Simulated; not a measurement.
# FeSnAg2S4, PBEsol with spin-orbit coupling: a self-consistent calculation at fixed positions

Program: an electronic-structure code (development build), plane waves with its own PAW datasets. The cell matches entry 1008963 of the Crystallography Open Database, at 1.023 times its volume per atom.

## Input

Lengths are in Å, energies in eV and positions fractional. Keys for the starting density, mixing and convergence are left out.

```yaml
crystal:
  lattice:
    - [0.0, 5.783121, 0.0]
    - [5.783121, 0.0, 0.0]
    - [2.891561, 2.891561, -5.521168]
  atoms:
    - { symbol: Fe, position: [0.0, 0.0, 0.0], spin: 4, spin_axis: [-0.65052, 0.53198, -0.54205] }
    - { symbol: Sn, position: [0.5, 0.5, 0.0] }
    - { symbol: Ag, position: [0.25, 0.75, 0.5] }
    - { symbol: Ag, position: [0.75, 0.25, 0.5] }
    - { symbol: S, position: [0.377, 0.377, 0.736] }
    - { symbol: S, position: [0.623, 0.113, 0.264] }
    - { symbol: S, position: [0.887, 0.887, 0.736] }
    - { symbol: S, position: [0.113, 0.623, 0.264] }
kpoints:
  mp_grid: { grid: [4, 4, 3], shift: [0.5, 0.5, 0.5] }
magnetization:
  noncollinear: true
  spin_orbit: true
scf:
  occupations: { method: gaussian, width: 0.1475 }
hamiltonian:
  pseudopotentials: { kind: paw_fr }
  xc: pbesol
basis:
  ecutwfc: 420
```

## Result

- Free energy: -28990.7540 eV per cell, -3623.8443 eV per atom (its zero depends on the PAW datasets)
- Energy extrapolated to zero smearing: -28990.7407 eV per cell
- Valence electrons: 92
- k-points at the start of the run: 48
- Spin: spinor wavefunctions
- Total spin moment of the cell: about (-3.1, 2.5, -0.1) μB

Electrons near each atom are the smooth valence density's integral over a sphere (radii in Å: Fe 1.40, Sn 1.40, Ag 1.40, S 1.32). The spheres may overlap, only waves up to 11 Å⁻¹ are summed, and the values aren't ionic charges. The spin moments are the program's own, under a smooth weight round each atom that overlaps its neighbours', so an atom can show some of a neighbour's spin and they needn't add up to the total.

| Atom | Electrons | Spin moment (x, y, z), μB |
|---|---|---|
| Fe 1 | 15.08 | -2.47, 2.01, -0.09 |
| Sn 2 | 12.18 | 0.00, 0.00, 0.00 |
| Ag 3 | 18.24 | -0.04, 0.04, 0.00 |
| Ag 4 | 18.24 | -0.04, 0.04, 0.00 |
| S 5 | 5.36 | -0.06, 0.05, 0.00 |
| S 6 | 5.36 | -0.06, 0.05, 0.00 |
| S 7 | 5.36 | -0.06, 0.05, 0.00 |
| S 8 | 5.36 | -0.06, 0.05, 0.00 |

Long-wave Fourier components of the smooth valence density, as its integral over the cell times exp(-iG·r), in electrons:

| h k l | d, Å | Re | Im |
|---|---|---|---|
| 0 0 1 | 5.521 | -9.25 | 0.00 |
| 0 1 1 | 5.123 | 3.18 | 0.00 |
| 1 0 1 | 5.123 | 3.18 | 0.00 |
| 0 1 0 | 5.123 | 3.18 | 0.00 |
| 1 0 0 | 5.123 | 3.18 | 0.00 |
| 1 -1 0 | 4.089 | -7.13 | 0.00 |
| 1 1 1 | 4.089 | -7.13 | 0.00 |
| 1 1 2 | 3.286 | 47.3 | -12.0 |
| 1 -1 1 | 3.286 | 47.3 | 12.0 |
| 1 -1 -1 | 3.286 | 47.3 | -12.0 |
| 1 1 0 | 3.286 | 47.3 | 12.0 |
| 0 1 2 | 3.105 | 2.95 | 0.00 |
| 1 0 2 | 3.105 | 2.95 | 0.00 |
| 0 1 -1 | 3.105 | 2.95 | 0.00 |

This state isn't known to be the ground state.
